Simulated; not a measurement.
# Zn2Pd2, PBE: a self-consistent calculation at fixed positions

Program: an electronic-structure code (development build), plane waves with its own PAW datasets. The cell is strained, with displaced atoms. It was generated, and needn't be a real material.

## Input

Lengths are in Å, energies in eV and positions fractional. Keys for the starting density, mixing and convergence are left out.

```yaml
crystal:
  lattice:
    - [4.165195, 0.003061, -0.009586]
    - [0.003061, 4.198614, 0.003418]
    - [-0.007823, 0.00279, 3.401462]
  atoms:
    - { symbol: Zn, position: [0.001198, 0.491041, 0.504577] }
    - { symbol: Zn, position: [0.50301, 0.974784, 0.476256] }
    - { symbol: Pd, position: [0.956514, 0.008209, 0.01922] }
    - { symbol: Pd, position: [0.498726, 0.484653, 0.994789] }
kpoints:
  mp_grid: { grid: [4, 4, 5], shift: [0.5, 0.5, 0.0] }
magnetization:
  spin_polarized: false
scf:
  occupations: { method: fermi_dirac }
  lower_state_search: "off"
hamiltonian:
  pseudopotentials: { kind: paw }
  xc: pbe
basis:
  ecutwfc: 420
```

## Result

- Free energy: -20585.6861 eV per cell, -5146.4215 eV per atom (its zero depends on the PAW datasets)
- Energy extrapolated to zero smearing: -20585.6464 eV per cell
- Valence electrons: 60
- k-points at the start of the run: 40
- Spin: not polarised

Electrons near each atom are the smooth valence density's integral over a sphere (radii in Å: Zn 1.40, Pd 1.40). The spheres may overlap, only waves up to 11 Å⁻¹ are summed, and the values aren't ionic charges.

| Atom | Electrons |
|---|---|
| Zn 1 | 11.33 |
| Zn 2 | 11.38 |
| Pd 3 | 17.34 |
| Pd 4 | 17.36 |

Long-wave Fourier components of the smooth valence density, as its integral over the cell times exp(-iG·r), in electrons:

| h k l | d, Å | Re | Im |
|---|---|---|---|
| 0 1 0 | 4.199 | -0.06 | -1.12 |
| 1 0 0 | 4.165 | -0.53 | 3.85 |
| 0 0 1 | 3.401 | 7.56 | -2.21 |
| 1 1 0 | 2.959 | 6.06 | 2.17 |
| 1 -1 0 | 2.955 | 5.79 | 4.70 |
| 0 1 1 | 2.645 | 0.30 | -5.28 |
| 0 1 -1 | 2.641 | -0.03 | 0.66 |
| 1 0 -1 | 2.640 | -0.91 | 2.77 |
| 1 0 1 | 2.629 | -0.17 | 2.44 |
| 1 -1 -1 | 2.236 | 29.8 | 0.20 |
| 1 1 -1 | 2.235 | 30.5 | 3.97 |
| 1 1 1 | 2.230 | 30.6 | 4.15 |
| 1 -1 1 | 2.226 | 30.7 | 0.42 |
| 0 2 0 | 2.099 | 28.6 | 3.51 |

This state isn't known to be the ground state.
